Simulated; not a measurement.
# S4Cu2Sc2, r2SCAN: a self-consistent calculation at fixed positions

Program: an electronic-structure code (development build), plane waves with its own PAW datasets. The cell is strained, with displaced atoms. It was generated, and needn't be a real material.

## Input

Lengths are in Å, energies in eV and positions fractional. Keys for the starting density, mixing and convergence are left out.

```yaml
crystal:
  lattice:
    - [5.751461, 3.456279, -0.133746]
    - [-1.888551, 3.406738, -0.019215]
    - [-0.093538, -0.090246, 6.031088]
  atoms:
    - { symbol: S, position: [0.155806, 0.50431, 0.781708] }
    - { symbol: S, position: [0.639596, 0.068469, 0.759147] }
    - { symbol: S, position: [0.336083, 0.027057, 0.265277] }
    - { symbol: S, position: [0.839043, 0.498859, 0.242549] }
    - { symbol: Cu, position: [0.148952, 0.500074, 0.374532] }
    - { symbol: Cu, position: [0.659547, 0.007696, 0.444378] }
    - { symbol: Sc, position: [0.002963, 0.994497, 0.985207] }
    - { symbol: Sc, position: [0.489458, 0.464278, 0.981671] }
kpoints:
  mp_grid: { grid: [3, 5, 3], shift: [0.0, 0.5, 0.0] }
magnetization:
  spin_polarized: false
scf:
  occupations: { method: cold, width: 0.0372 }
  lower_state_search: "off"
hamiltonian:
  pseudopotentials: { kind: paw }
  xc: r2scan
basis:
  ecutwfc: 500
```

## Result

- Free energy: -21177.4083 eV per cell, -2647.1760 eV per atom (its zero depends on the PAW datasets)
- Energy extrapolated to zero smearing: -21177.4083 eV per cell
- Valence electrons: 84
- k-points at the start of the run: 23
- Spin: not polarised

Electrons near each atom are the smooth valence density's integral over a sphere (radii in Å: S 1.32, Cu 1.40, Sc 1.40). The spheres may overlap, only waves up to 11 Å⁻¹ are summed, and the values aren't ionic charges.

| Atom | Electrons |
|---|---|
| S 1 | 5.47 |
| S 2 | 5.84 |
| S 3 | 5.45 |
| S 4 | 5.47 |
| Cu 5 | 18.64 |
| Cu 6 | 18.86 |
| Sc 7 | 9.43 |
| Sc 8 | 9.56 |

Long-wave Fourier components of the smooth valence density, as the integral over the cell of the density times exp(-iG·r), in electrons:

| h k l | d, Å | Re | Im |
|---|---|---|---|
| 1 0 0 | 6.702 | 0.65 | -0.51 |
| 0 0 1 | 6.027 | -9.70 | -16.6 |
| 1 0 -1 | 4.575 | 6.64 | 0.19 |
| 1 0 1 | 4.394 | -2.37 | -9.02 |
| 0 1 0 | 3.893 | -0.30 | -4.39 |
| 1 1 0 | 3.418 | -9.67 | 28.5 |
| 2 0 0 | 3.351 | -2.05 | -28.1 |
| 1 -1 0 | 3.317 | -11.9 | 21.4 |
| 0 1 -1 | 3.284 | -4.87 | -5.90 |
| 0 1 1 | 3.256 | -3.68 | 4.64 |
| 0 0 2 | 3.014 | 13.1 | 28.2 |
| 1 1 -1 | 3.010 | 21.5 | -28.5 |
| 2 0 -1 | 2.981 | 25.6 | 14.7 |
| 1 1 1 | 2.937 | 28.0 | -6.58 |

This state isn't known to be the ground state.
